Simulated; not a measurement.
# InNi2, r2SCAN with spin-orbit coupling: a self-consistent calculation at fixed positions

Program: an electronic-structure code (development build), plane waves with its own PAW datasets. The cell is a crystal's, with a point defect. It was generated, and needn't be a real material.

## Input

Lengths are in Å, energies in eV and positions fractional. Keys for the starting density, mixing and convergence are left out.

```yaml
crystal:
  lattice:
    - [0.060067, 3.039584, 3.098188]
    - [3.13879, 0.009343, 3.148912]
    - [3.115914, 3.067432, 0.032219]
  atoms:
    - { symbol: In, position: [0.978872, 0.989443, 0.02541] }
    - { symbol: Ni, position: [0.238036, 0.239232, 0.256588], spin: 2, spin_axis: [0.01384, 0.70026, 0.71376] }
    - { symbol: Ni, position: [0.724382, 0.761368, 0.747446], spin: 2, spin_axis: [0.01384, 0.70026, 0.71376] }
kpoints:
  mp_grid: { grid: [5, 5, 5], shift: [0.5, 0.0, 0.0] }
magnetization:
  noncollinear: true
  spin_orbit: true
scf:
  occupations: { method: fermi_dirac, width: 0.0414 }
hamiltonian:
  pseudopotentials: { kind: paw_fr }
  xc: r2scan
basis:
  ecutwfc: 500
```

## Result

- Free energy: -17288.0544 eV per cell, -5762.6848 eV per atom (its zero depends on the PAW datasets)
- Energy extrapolated to zero smearing: -17288.0518 eV per cell
- Valence electrons: 49
- k-points at the start of the run: 125
- Spin: spinor wavefunctions, with every site's spin moment under 0.01 μB

Electrons near each atom are the smooth valence density's integral over a sphere (radii in Å: In 1.40, Ni 1.38). The spheres may overlap, only waves up to 11 Å⁻¹ are summed, and the values aren't ionic charges.

| Atom | Electrons |
|---|---|
| In 1 | 11.59 |
| Ni 2 | 17.31 |
| Ni 3 | 17.31 |

Long-wave Fourier components of the smooth valence density, as the integral over the cell of the density times exp(-iG·r), in electrons:

| h k l | d, Å | Re | Im |
|---|---|---|---|
| 1 1 1 | 3.600 | 8.72 | 0.35 |
| 0 1 0 | 3.585 | 10.7 | 0.57 |
| 0 0 1 | 3.551 | 7.62 | -1.36 |
| 1 0 0 | 3.508 | 7.16 | 0.98 |
| 1 1 0 | 3.107 | -19.8 | -1.65 |
| 0 1 1 | 3.096 | -19.9 | -0.33 |
| 1 0 1 | 3.049 | -19.5 | -3.10 |
| 1 2 1 | 2.223 | 28.1 | 2.89 |
| 1 1 2 | 2.186 | 27.8 | 1.41 |
| 0 1 -1 | 2.183 | 27.7 | 1.43 |
| 2 1 1 | 2.169 | 27.1 | 5.84 |
| 1 0 -1 | 2.164 | 27.3 | 4.44 |
| 1 -1 0 | 2.159 | 27.3 | 3.01 |
| 1 2 0 | 1.885 | 2.21 | 0.91 |

This state isn't known to be the ground state.
